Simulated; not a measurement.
# Rb2S, a composed functional: a self-consistent calculation at fixed positions

Program: an electronic-structure code (development build), plane waves with its own PAW datasets. The cell is a crystal's, with a point defect. It was generated, and needn't be a real material.

## Input

Lengths are in Å, energies in eV and positions fractional. Keys for the starting density, mixing and convergence are left out.

```yaml
crystal:
  lattice:
    - [4.417214, 0.020938, -0.00581]
    - [-1.259621, 8.229382, 0.025784]
    - [1.559069, 1.093314, 3.994874]
  atoms:
    - { symbol: Rb, position: [0.022357, 0.994902, 0.98057] }
    - { symbol: Rb, position: [0.49153, 0.517792, 0.980688] }
    - { symbol: S, position: [0.733012, 0.254182, 0.492145] }
kpoints:
  mp_grid: { grid: [3, 1, 3], shift: [0, 0, 0] }
magnetization:
  spin_polarized: false
scf:
  occupations: { method: gaussian, width: 0.0827 }
hamiltonian:
  pseudopotentials: { kind: paw }
  xc:
    exchange: pbe
    correlation: pbe
    exx: [{ coeff: 0.151, omega: 0.607 }, { coeff: 0.06 }]
basis:
  ecutwfc: 420
```

## Result

The hybrid ran on the mesh above. Its free energy and density were then corrected to a 5×3×5 mesh, by adding the change that a PBE run showed between the two meshes.

- Free energy: -7441.5911 eV per cell, -2480.5304 eV per atom (its zero depends on the PAW datasets)
- Valence electrons: 24
- k-points at the start of the run: 5
- Spin: not polarised

Electrons near each atom are the smooth valence density's integral over a sphere (radii in Å: Rb 1.40, S 1.32). The spheres may overlap, only waves up to 11 Å⁻¹ are summed, and the values aren't ionic charges.

| Atom | Electrons |
|---|---|
| Rb 1 | 7.45 |
| Rb 2 | 7.45 |
| S 3 | 5.13 |

Long-wave Fourier components of the smooth valence density, as its integral over the cell times exp(-iG·r), in electrons:

| h k l | d, Å | Re | Im |
|---|---|---|---|
| 0 1 0 | 7.941 | -0.11 | -4.79 |
| 0 1 1 | 4.021 | -0.16 | 4.87 |
| 1 0 0 | 4.019 | -0.48 | 2.97 |
| 0 0 1 | 3.994 | 7.10 | 1.15 |
| 1 -1 0 | 3.981 | 7.02 | -0.56 |
| 0 2 0 | 3.970 | 7.05 | -0.67 |
| 1 0 1 | 3.634 | 0.64 | -4.55 |
| 1 1 1 | 3.342 | 6.40 | -0.04 |
| 1 1 0 | 3.289 | 12.3 | -0.52 |
| 0 2 1 | 3.284 | 12.2 | 0.37 |
| 1 -1 1 | 3.268 | 12.0 | 1.62 |
| 0 1 -1 | 3.240 | 0.35 | 3.72 |
| 1 -2 0 | 3.227 | 0.56 | -5.20 |
| 1 2 1 | 2.721 | -0.22 | 2.59 |

This state isn't known to be the ground state.
